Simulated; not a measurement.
# SiSb, PBE: a self-consistent calculation at fixed positions

Program: an electronic-structure code (development build), plane waves with its own PAW datasets. The cell is a known structure type with other elements put in, then strained and with its atoms displaced. It was generated, and needn't be a real material.

## Input

Lengths are in Å, energies in eV and positions fractional. Keys for the starting density, mixing and convergence are left out.

```yaml
crystal:
  lattice:
    - [-0.14844, 3.019295, 2.928627]
    - [3.027446, -0.08972, 2.869907]
    - [2.927923, 2.861052, 0.009804]
  atoms:
    - { symbol: Si, position: [0.983837, 0.994143, 0.006851] }
    - { symbol: Sb, position: [0.195068, 0.226152, 0.305621] }
kpoints:
  mp_grid: { grid: [5, 5, 5], shift: [0.5, 0.0, 0.0] }
magnetization:
  spin_polarized: false
scf:
  occupations: { method: fermi_dirac }
  lower_state_search: "off"
hamiltonian:
  pseudopotentials: { kind: paw }
  xc: pbe
basis:
  ecutwfc: 420
```

## Result

- Free energy: -7118.8069 eV per cell, -3559.4035 eV per atom (its zero depends on the PAW datasets)
- Energy extrapolated to zero smearing: -7118.7789 eV per cell
- Valence electrons: 19
- k-points at the start of the run: 63
- Spin: not polarised

Electrons near each atom are the smooth valence density's integral over a sphere (radii in Å: Si 1.40, Sb 1.40). The spheres may overlap, only waves up to 11 Å⁻¹ are summed, and the values aren't ionic charges.

| Atom | Electrons |
|---|---|
| Si 1 | 3.44 |
| Sb 2 | 13.32 |

Long-wave Fourier components of the smooth valence density, as its integral over the cell times exp(-iG·r), in electrons:

| h k l | d, Å | Re | Im |
|---|---|---|---|
| 1 0 0 | 3.572 | 5.00 | -9.33 |
| 0 1 0 | 3.478 | 3.00 | -9.75 |
| 1 1 1 | 3.350 | 0.01 | 9.70 |
| 0 0 1 | 3.333 | -1.91 | -9.09 |
| 0 1 1 | 3.044 | -7.69 | 1.79 |
| 1 0 1 | 2.977 | -7.78 | 0.11 |
| 1 1 0 | 2.893 | -6.64 | -3.95 |
| 1 -1 0 | 2.221 | 6.78 | 1.30 |
| 1 0 -1 | 2.113 | 4.93 | 4.01 |
| 2 1 1 | 2.099 | 5.58 | 2.94 |
| 1 2 1 | 2.082 | 5.99 | 1.80 |
| 0 1 -1 | 2.052 | 5.36 | 2.88 |
| 1 1 2 | 2.046 | 5.92 | -1.20 |
| 1 -1 -1 | 1.878 | -2.87 | 4.56 |

This state isn't known to be the ground state.
